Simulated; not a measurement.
# Ba2H2I2, a composed functional: a self-consistent calculation at fixed positions

Program: an electronic-structure code (development build), plane waves with its own PAW datasets. The cell is strained, with displaced atoms. It was generated, and needn't be a real material.

## Input

Lengths are in Å, energies in eV and positions fractional. Keys for the starting density, mixing and convergence are left out.

```yaml
crystal:
  lattice:
    - [4.691878, -0.003755, 0.015504]
    - [-0.003755, 4.710687, -0.01154]
    - [0.025263, -0.018804, 7.676841]
  atoms:
    - { symbol: Ba, position: [0.994121, 0.503377, 0.20315] }
    - { symbol: Ba, position: [0.492498, 0.954195, 0.817539] }
    - { symbol: H, position: [0.005132, 0.992124, 0.00885] }
    - { symbol: H, position: [0.464428, 0.485253, 0.998565] }
    - { symbol: I, position: [0.974926, 0.494569, 0.664531] }
    - { symbol: I, position: [0.504557, 0.985089, 0.302016] }
kpoints:
  mp_grid: { grid: [2, 2, 1], shift: [0, 0, 0] }
magnetization:
  spin_polarized: false
scf:
  occupations: { method: fermi_dirac }
hamiltonian:
  pseudopotentials: { kind: paw }
  xc: { preset: r2scan0, exx: 0.312 }
basis:
  ecutwfc: 500
```

## Result

The hybrid ran on the mesh above. Its free energy and density were then corrected to a 4×4×3 mesh, by adding the change that an r2SCAN run showed between the two meshes.

- Free energy: -27026.3784 eV per cell, -4504.3964 eV per atom (its zero depends on the PAW datasets)
- Valence electrons: 56
- k-points at the start of the run: 4
- Spin: not polarised

Electrons near each atom are the smooth valence density's integral over a sphere (radii in Å: Ba 1.40, H 0.66, I 1.40). The spheres may overlap, only waves up to 11 Å⁻¹ are summed, and the values aren't ionic charges.

| Atom | Electrons |
|---|---|
| Ba 1 | 7.33 |
| Ba 2 | 7.31 |
| H 3 | 0.63 |
| H 4 | 0.63 |
| I 5 | 15.18 |
| I 6 | 15.20 |

Long-wave Fourier components of the smooth valence density, as its integral over the cell times exp(-iG·r), in electrons:

| h k l | d, Å | Re | Im |
|---|---|---|---|
| 0 0 1 | 7.677 | -5.12 | -1.79 |
| 0 1 0 | 4.711 | -0.31 | 2.62 |
| 1 0 0 | 4.692 | -0.12 | 2.19 |
| 0 1 -1 | 4.024 | 2.71 | 13.6 |
| 1 0 1 | 4.015 | -3.86 | 11.3 |
| 0 1 1 | 4.006 | 3.19 | -12.7 |
| 1 0 -1 | 3.992 | -1.96 | -14.2 |
| 0 0 2 | 3.838 | -20.8 | -2.41 |
| 1 -1 0 | 3.327 | -28.0 | 0.76 |
| 1 1 0 | 3.322 | -27.9 | -3.90 |
| 1 -1 1 | 3.062 | 9.12 | 1.71 |
| 1 1 1 | 3.050 | 9.79 | 2.37 |
| 1 1 -1 | 3.047 | 5.72 | -0.34 |
| 1 -1 -1 | 3.043 | 6.46 | -0.55 |

This state isn't known to be the ground state.
